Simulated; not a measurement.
# CuEu, PBE: a self-consistent calculation at fixed positions

Program: an electronic-structure code (development build), plane waves with its own PAW datasets. The cell is a known structure type with other elements put in, then strained and with its atoms displaced. It was generated, and needn't be a real material.

## Input

Lengths are in Å, energies in eV and positions fractional. Keys for the starting density, mixing and convergence are left out.

```yaml
crystal:
  lattice:
    - [3.655315, 0.008677, -0.007965]
    - [0.008677, 3.656963, 0.020907]
    - [-0.007965, 0.020907, 3.659197]
  atoms:
    - { symbol: Cu, position: [0.040822, 0.987478, 0.019017] }
    - { symbol: Eu, position: [0.491545, 0.487745, 0.49968] }
kpoints:
  mp_grid: { grid: [5, 5, 5], shift: [0.0, 0.0, 0.5] }
magnetization:
  spin_polarized: false
scf:
  occupations: { method: fermi_dirac }
  lower_state_search: "off"
hamiltonian:
  pseudopotentials: { kind: paw }
  xc: pbe
basis:
  ecutwfc: 420
```

## Result

- Free energy: -15385.2685 eV per cell, -7692.6342 eV per atom (its zero depends on the PAW datasets)
- Energy extrapolated to zero smearing: -15384.8387 eV per cell
- Valence electrons: 36
- k-points at the start of the run: 63
- Spin: not polarised

Electrons near each atom are the smooth valence density's integral over a sphere (radii in Å: Cu 1.40, Eu 1.40). The spheres may overlap, only waves up to 11 Å⁻¹ are summed, and the values aren't ionic charges.

| Atom | Electrons |
|---|---|
| Cu 1 | 18.31 |
| Eu 2 | 14.73 |

Long-wave Fourier components of the smooth valence density, as the integral over the cell of the density times exp(-iG·r), in electrons:

| h k l | d, Å | Re | Im |
|---|---|---|---|
| 0 0 1 | 3.659 | 4.47 | -1.91 |
| 0 1 0 | 3.657 | 4.56 | 0.38 |
| 1 0 0 | 3.655 | 4.07 | -4.62 |
| 0 1 1 | 2.601 | 21.9 | 0.11 |
| 1 0 -1 | 2.592 | 21.7 | -1.42 |
| 1 1 0 | 2.591 | 21.5 | -1.31 |
| 1 0 1 | 2.580 | 20.8 | -4.49 |
| 1 -1 0 | 2.579 | 21.0 | -4.63 |
| 0 1 -1 | 2.572 | 21.4 | 3.27 |
| 1 1 1 | 2.120 | 4.79 | -4.33 |
| 1 -1 -1 | 2.119 | 4.98 | -2.36 |
| 1 1 -1 | 2.110 | 5.29 | -1.52 |
| 1 -1 1 | 2.097 | 4.07 | -5.01 |
| 0 0 2 | 1.829 | 15.3 | -2.48 |

This state isn't known to be the ground state. Spin polarisation was switched off, and a magnetic state may lie much lower.
